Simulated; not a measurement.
# TmRuIr4, PBE: a self-consistent calculation at fixed positions

Program: an electronic-structure code (development build), plane waves with its own PAW datasets. The cell is a known structure type with other elements put in, at an estimated volume. It was generated, and needn't be a real material.

## Input

Lengths are in Å, energies in eV and positions fractional. Keys for the starting density, mixing and convergence are left out.

```yaml
crystal:
  lattice:
    - [0.0, 3.5612525, 3.5612525]
    - [3.5612525, 0.0, 3.5612525]
    - [3.5612525, 3.5612525, 0.0]
  atoms:
    - { symbol: Tm, position: [0.75, 0.75, 0.75] }
    - { symbol: Ru, position: [0.0, 0.0, 0.0] }
    - { symbol: Ir, position: [0.37437, 0.37437, 0.37437] }
    - { symbol: Ir, position: [0.87689, 0.37437, 0.37437] }
    - { symbol: Ir, position: [0.37437, 0.37437, 0.87689] }
    - { symbol: Ir, position: [0.37437, 0.87689, 0.37437] }
kpoints:
  mp_grid: { grid: [5, 5, 5], shift: [0.0, 0.0, 0.0] }
magnetization:
  spin_polarized: true
scf:
  occupations: { method: methfessel_paxton, width: 0.0267 }
hamiltonian:
  pseudopotentials: { kind: paw }
  xc: pbe
basis:
  ecutwfc: 420
```

## Result

- Free energy: -66530.3737 eV per cell, -11088.3956 eV per atom (its zero depends on the PAW datasets)
- Energy extrapolated to zero smearing: -66530.3736 eV per cell
- Valence electrons: 107
- k-points at the start of the run: 63 (the crystal's symmetry wasn't imposed)
- Spin: collinear
- Total spin moment of the cell: about 3.0 μB

Electrons near each atom are the smooth valence density's integral over a sphere (radii in Å: Tm 1.40, Ru 1.40, Ir 1.40). The spheres may overlap, only waves up to 11 Å⁻¹ are summed, and the values aren't ionic charges. The spin moments are the program's own, from other spheres that don't overlap.

| Atom | Electrons | Spin moment, μB |
|---|---|---|
| Tm 1 | 21.21 | 1.54 |
| Ru 2 | 14.98 | 0.81 |
| Ir 3 | 16.52 | 0.15 |
| Ir 4 | 16.52 | 0.15 |
| Ir 5 | 16.52 | 0.15 |
| Ir 6 | 16.52 | 0.15 |

Long-wave Fourier components of the smooth valence density, as its integral over the cell times exp(-iG·r), in electrons:

| h k l | d, Å | Re | Im |
|---|---|---|---|
| 0 1 0 | 4.112 | -5.56 | 0.33 |
| 1 0 0 | 4.112 | -5.56 | 0.33 |
| 0 0 1 | 4.112 | -5.56 | 0.33 |
| 1 1 1 | 4.112 | -5.56 | -0.33 |
| 0 1 1 | 3.561 | -6.56 | 0.00 |
| 1 0 1 | 3.561 | -6.56 | 0.00 |
| 1 1 0 | 3.561 | -6.56 | 0.00 |
| 1 -1 0 | 2.518 | 21.9 | 0.00 |
| 0 1 -1 | 2.518 | 21.9 | 0.00 |
| 1 0 -1 | 2.518 | 21.9 | 0.00 |
| 1 2 1 | 2.518 | 21.9 | 0.00 |
| 2 1 1 | 2.518 | 21.9 | 0.00 |
| 1 1 2 | 2.518 | 21.9 | 0.00 |
| 1 -1 1 | 2.147 | 15.6 | 21.3 |

This state isn't known to be the ground state. An open f shell has many self-consistent states, and a run often ends in a higher one.
